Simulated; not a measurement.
# Ni2Br4AuF5Cu, r2SCAN: a self-consistent calculation at fixed positions

Program: an electronic-structure code (development build), plane waves with its own PAW datasets. The cell is a stack of two films. It was generated, and needn't be a real material.

## Input

Lengths are in Å, energies in eV and positions fractional. Keys for the starting density, mixing and convergence are left out.

```yaml
crystal:
  lattice:
    - [3.745411, -0.009096, -0.034037]
    - [-0.745991, -5.677673, 0.000568]
    - [-0.112864, 0.013909, 12.3186]
  atoms:
    - { symbol: Ni, position: [0.778501, 0.643136, 0.224207] }
    - { symbol: Ni, position: [0.316831, 0.449205, 0.510694] }
    - { symbol: Br, position: [0.339097, 0.439394, 0.063303] }
    - { symbol: Br, position: [0.74474, 0.278242, 0.362689] }
    - { symbol: Br, position: [0.775017, 0.920994, 0.065302] }
    - { symbol: Br, position: [0.273981, 0.754298, 0.357096] }
    - { symbol: Au, position: [0.511272, 0.20519, 0.68098] }
    - { symbol: F, position: [0.242002, 0.44526, 0.723545] }
    - { symbol: F, position: [0.751302, 0.945573, 0.632105] }
    - { symbol: F, position: [0.915242, 0.671949, 0.861112] }
    - { symbol: F, position: [0.286903, 0.321855, 0.92663] }
    - { symbol: F, position: [0.598323, 0.034612, 0.788718] }
    - { symbol: Cu, position: [0.438605, 0.706096, 0.865608] }
kpoints:
  mp_grid: { grid: [5, 3, 2], shift: [0.0, 0.0, 0.0] }
magnetization:
  spin_polarized: false
scf:
  occupations: { method: fermi_dirac }
  lower_state_search: "off"
hamiltonian:
  pseudopotentials: { kind: paw }
  xc: r2scan
basis:
  ecutwfc: 500
```

## Result

- Free energy: -46694.8504 eV per cell, -3591.9116 eV per atom (its zero depends on the PAW datasets)
- Energy extrapolated to zero smearing: -46694.6583 eV per cell
- Valence electrons: 137
- k-points at the start of the run: 16
- Spin: not polarised

Electrons near each atom are the smooth valence density's integral over a sphere (radii in Å: Ni 1.38, Br 1.40, Au 1.40, F 0.96, Cu 1.40). The spheres may overlap, only waves up to 11 Å⁻¹ are summed, and the values aren't ionic charges.

| Atom | Electrons |
|---|---|
| Ni 1 | 17.12 |
| Ni 2 | 16.94 |
| Br 3 | 6.26 |
| Br 4 | 5.96 |
| Br 5 | 5.99 |
| Br 6 | 6.10 |
| Au 7 | 18.77 |
| F 8 | 6.73 |
| F 9 | 6.71 |
| F 10 | 6.75 |
| F 11 | 6.69 |
| F 12 | 6.94 |
| Cu 13 | 18.57 |

Long-wave Fourier components of the smooth valence density, as its integral over the cell times exp(-iG·r), in electrons:

| h k l | d, Å | Re | Im |
|---|---|---|---|
| 0 0 1 | 12.317 | 0.16 | 25.9 |
| 0 0 2 | 6.159 | -16.3 | 6.27 |
| 0 1 0 | 5.679 | -26.2 | 7.93 |
| 0 1 -1 | 5.162 | -11.8 | 11.1 |
| 0 1 1 | 5.153 | 17.6 | 32.9 |
| 0 1 -2 | 4.180 | 12.6 | -0.95 |
| 0 1 2 | 4.171 | -30.3 | -19.6 |
| 0 0 3 | 4.106 | -11.3 | 12.5 |
| 1 0 0 | 3.714 | -34.0 | -2.31 |
| 1 0 -1 | 3.574 | -14.5 | 31.8 |
| 1 0 1 | 3.538 | 19.4 | -18.9 |
| 0 1 -3 | 3.331 | 44.7 | -14.5 |
| 0 1 3 | 3.324 | 1.77 | -40.9 |
| 1 -1 0 | 3.308 | 15.1 | 15.6 |

This state isn't known to be the ground state.
